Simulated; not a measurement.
# PaNa3F8, a composed functional: a self-consistent calculation at fixed positions

Program: an electronic-structure code (development build), plane waves with its own PAW datasets. The cell is disordered. It was generated, and needn't be a real material.

## Input

Lengths are in Å, energies in eV and positions fractional. Keys for the starting density, mixing and convergence are left out.

```yaml
crystal:
  lattice:
    - [5.185316, -0.759677, 0.580138]
    - [0.006284, 6.006161, 0.261852]
    - [1.62009, -0.169263, 5.478]
  atoms:
    - { symbol: Pa, position: [0.862407, 0.72964, 0.320791] }
    - { symbol: Na, position: [0.929564, 0.202722, 0.007212] }
    - { symbol: Na, position: [0.253536, 0.890202, 0.617759] }
    - { symbol: Na, position: [0.752009, 0.219662, 0.574494] }
    - { symbol: F, position: [0.178133, 0.433383, 0.625201] }
    - { symbol: F, position: [0.78693, 0.778206, 0.90381] }
    - { symbol: F, position: [0.157437, 0.575136, 0.897837] }
    - { symbol: F, position: [0.198568, 0.120482, 0.237234] }
    - { symbol: F, position: [0.470794, 0.205781, 0.318347] }
    - { symbol: F, position: [0.427228, 0.473696, 0.31636] }
    - { symbol: F, position: [0.677043, 0.505588, 0.023255] }
    - { symbol: F, position: [0.89618, 0.56064, 0.724727] }
kpoints:
  mp_grid: { grid: [4, 3, 4], shift: [0.0, 0.0, 0.0] }
magnetization:
  spin_polarized: false
scf:
  occupations: { method: gaussian, width: 0.0308 }
  lower_state_search: "off"
hamiltonian:
  pseudopotentials: { kind: paw }
  xc:
    exchange: { pbe: { weight: 1.0, kappa: 0.807, mu: 0.1463 } }
    correlation: { pbe: { weight: 1.0, beta: 0.0896 } }
basis:
  ecutwfc: 420
```

## Result

- Free energy: -24291.8811 eV per cell, -2024.3234 eV per atom (its zero depends on the PAW datasets)
- Energy extrapolated to zero smearing: -24291.8748 eV per cell
- Valence electrons: 96
- k-points at the start of the run: 26
- Spin: not polarised

Electrons near each atom are the smooth valence density's integral over a sphere (radii in Å: Pa 1.40, Na 1.40, F 0.96). The spheres may overlap, only waves up to 11 Å⁻¹ are summed, and the values aren't ionic charges.

| Atom | Electrons |
|---|---|
| Pa 1 | 9.55 |
| Na 2 | 8.39 |
| Na 3 | 8.38 |
| Na 4 | 8.31 |
| F 5 | 6.71 |
| F 6 | 6.74 |
| F 7 | 6.69 |
| F 8 | 6.65 |
| F 9 | 6.75 |
| F 10 | 6.66 |
| F 11 | 6.74 |
| F 12 | 6.79 |

Long-wave Fourier components of the smooth valence density, as its integral over the cell times exp(-iG·r), in electrons:

| h k l | d, Å | Re | Im |
|---|---|---|---|
| 0 1 0 | 5.939 | -14.4 | -3.54 |
| 0 0 1 | 5.252 | -2.11 | -0.26 |
| 1 0 0 | 4.800 | 12.2 | 4.22 |
| 1 0 1 | 4.546 | 6.76 | 24.4 |
| 0 1 1 | 4.084 | -15.6 | -2.44 |
| 1 -1 0 | 4.053 | 2.58 | -10.8 |
| 0 1 -1 | 3.800 | 4.69 | 11.1 |
| 1 -1 1 | 3.766 | 0.11 | -16.2 |
| 1 1 0 | 3.478 | -3.05 | 2.27 |
| 1 1 1 | 3.471 | -0.29 | -10.1 |
| 1 0 -1 | 3.003 | 10.3 | -3.70 |
| 0 2 0 | 2.969 | -3.22 | -9.94 |
| 1 -1 -1 | 2.843 | 16.0 | 25.9 |
| 1 0 2 | 2.818 | -0.85 | 8.01 |

This state isn't known to be the ground state.
